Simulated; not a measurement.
# Yb4Au6Sn4, PBE: a self-consistent calculation at fixed positions

Program: an electronic-structure code (development build), plane waves with its own PAW datasets. The cell is strained, with displaced atoms. It was generated, and needn't be a real material.

## Input

Lengths are in Å, energies in eV and positions fractional. Keys for the starting density, mixing and convergence are left out.

```yaml
crystal:
  lattice:
    - [4.5602, 0.023285, 0.062429]
    - [-2.259934, 4.125263, -0.081994]
    - [-2.068713, 1.175096, 14.849061]
  atoms:
    - { symbol: Yb, position: [0.474924, 0.564656, 0.270929] }
    - { symbol: Yb, position: [0.652828, 0.433252, 0.721252] }
    - { symbol: Yb, position: [0.577924, 0.505106, 0.509867] }
    - { symbol: Yb, position: [0.068803, 0.023034, 0.98829] }
    - { symbol: Au, position: [0.076677, 0.930305, 0.185801] }
    - { symbol: Au, position: [0.918464, 0.050976, 0.817999] }
    - { symbol: Au, position: [0.224639, 0.825383, 0.613211] }
    - { symbol: Au, position: [0.847637, 0.132539, 0.371723] }
    - { symbol: Au, position: [0.406286, 0.598076, 0.052945] }
    - { symbol: Au, position: [0.663409, 0.398166, 0.933609] }
    - { symbol: Sn, position: [0.120332, 0.877588, 0.365136] }
    - { symbol: Sn, position: [0.810658, 0.0663, 0.620245] }
    - { symbol: Sn, position: [0.325334, 0.653586, 0.875921] }
    - { symbol: Sn, position: [0.683421, 0.252307, 0.117892] }
kpoints:
  mp_grid: { grid: [5, 4, 2], shift: [0.0, 0.0, 0.5] }
magnetization:
  spin_polarized: false
scf:
  occupations: { method: fermi_dirac }
  lower_state_search: "off"
hamiltonian:
  pseudopotentials: { kind: paw }
  xc: pbe
basis:
  ecutwfc: 420
```

## Result

- Free energy: -158173.3199 eV per cell, -11298.0943 eV per atom (its zero depends on the PAW datasets)
- Energy extrapolated to zero smearing: -158173.1137 eV per cell
- Valence electrons: 266
- k-points at the start of the run: 20
- Spin: not polarised

Electrons near each atom are the smooth valence density's integral over a sphere (radii in Å: Yb 1.40, Au 1.40, Sn 1.40). The spheres may overlap, only waves up to 11 Å⁻¹ are summed, and the values aren't ionic charges.

| Atom | Electrons |
|---|---|
| Yb 1 | 22.19 |
| Yb 2 | 22.22 |
| Yb 3 | 22.12 |
| Yb 4 | 22.56 |
| Au 5 | 18.05 |
| Au 6 | 18.12 |
| Au 7 | 18.15 |
| Au 8 | 18.31 |
| Au 9 | 18.18 |
| Au 10 | 18.27 |
| Sn 11 | 13.03 |
| Sn 12 | 12.74 |
| Sn 13 | 12.66 |
| Sn 14 | 12.45 |

Long-wave Fourier components of the smooth valence density, as its integral over the cell times exp(-iG·r), in electrons:

| h k l | d, Å | Re | Im |
|---|---|---|---|
| 0 0 1 | 14.889 | 16.1 | 2.52 |
| 0 0 2 | 7.445 | 6.00 | 1.30 |
| 0 0 3 | 4.963 | 24.1 | 16.7 |
| 0 1 0 | 4.128 | -4.53 | 2.29 |
| 0 1 1 | 4.048 | 15.5 | -13.7 |
| 1 0 0 | 3.999 | -10.2 | 18.5 |
| 1 -1 -1 | 3.947 | -1.21 | 18.2 |
| 1 0 -1 | 3.939 | 28.7 | -15.3 |
| 1 -1 0 | 3.938 | 48.2 | -13.7 |
| 0 1 -1 | 3.911 | -5.47 | -2.30 |
| 1 0 1 | 3.789 | -10.1 | -13.4 |
| 0 0 4 | 3.722 | -0.17 | -5.94 |
| 0 1 2 | 3.717 | 7.20 | -0.19 |
| 1 -1 -2 | 3.703 | 25.7 | -17.5 |

This state isn't known to be the ground state.
